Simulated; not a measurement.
# N8, BLYP: a self-consistent calculation at fixed positions

Program: an electronic-structure code (development build), plane waves with its own PAW datasets. The cell is strained, with displaced atoms. It was generated, and needn't be a real material.

## Input

Lengths are in Å, energies in eV and positions fractional. Keys for the starting density, mixing and convergence are left out.

```yaml
crystal:
  lattice:
    - [5.71148783, 0.00763919, -0.00623258]
    - [0.00763919, 5.73797579, 0.01584501]
    - [-0.00623258, 0.01584501, 5.73017851]
  atoms:
    - { symbol: "N", position: [0.06214756, 0.05658993, 0.06748879] }
    - { symbol: "N", position: [0.43735363, 0.92951968, 0.56216638] }
    - { symbol: "N", position: [0.56617651, 0.4588206, 0.94472315] }
    - { symbol: "N", position: [0.94346624, 0.56380428, 0.44029773] }
    - { symbol: "N", position: [0.94252009, 0.9576715, 0.94768361] }
    - { symbol: "N", position: [0.55191798, 0.05567126, 0.42481905] }
    - { symbol: "N", position: [0.42355223, 0.53764573, 0.06584429] }
    - { symbol: "N", position: [0.06586347, 0.46009207, 0.5552512] }
kpoints:
  mp_grid: { grid: [3, 3, 3], shift: [0.0, 0.5, 0.0] }
magnetization:
  spin_polarized: false
scf:
  occupations: { method: fermi_dirac }
  lower_state_search: "off"
hamiltonian:
  pseudopotentials: { kind: paw }
  xc: blyp
basis:
  ecutwfc: 420
```

## Result

- Free energy: -3082.5501 eV per cell, -385.3188 eV per atom (its zero depends on the PAW datasets)
- Energy extrapolated to zero smearing: -3082.5501 eV per cell
- Valence electrons: 40
- k-points at the start of the run: 14
- Spin: not polarised

Electrons near each atom are the smooth valence density's integral over a sphere (radii in Å: N 1.02). The spheres may overlap, only waves up to 11 Å⁻¹ are summed, and the values aren't ionic charges.

| Atom | Electrons |
|---|---|
| N 1 | 5.43 |
| N 2 | 4.99 |
| N 3 | 5.28 |
| N 4 | 5.42 |
| N 5 | 5.42 |
| N 6 | 4.98 |
| N 7 | 5.28 |
| N 8 | 5.42 |

Long-wave Fourier components of the smooth valence density, as its integral over the cell times exp(-iG·r), in electrons:

| h k l | d, Å | Re | Im |
|---|---|---|---|
| 0 1 0 | 5.738 | -0.40 | 0.53 |
| 0 0 1 | 5.730 | 0.14 | -1.10 |
| 1 0 0 | 5.712 | 0.21 | -0.89 |
| 0 1 1 | 4.066 | -0.25 | -1.57 |
| 1 1 0 | 4.053 | 0.24 | 0.35 |
| 1 0 -1 | 4.050 | 0.24 | 0.22 |
| 0 1 -1 | 4.043 | 0.84 | -0.88 |
| 1 -1 0 | 4.043 | 0.12 | 0.19 |
| 1 0 1 | 4.041 | -0.11 | 0.32 |
| 1 1 1 | 3.313 | 22.8 | -0.05 |
| 1 -1 -1 | 3.312 | 22.6 | 0.55 |
| 1 1 -1 | 3.305 | 21.4 | -0.33 |
| 1 -1 1 | 3.295 | 22.1 | 0.17 |
| 0 2 0 | 2.869 | 19.5 | -0.67 |

This state isn't known to be the ground state.
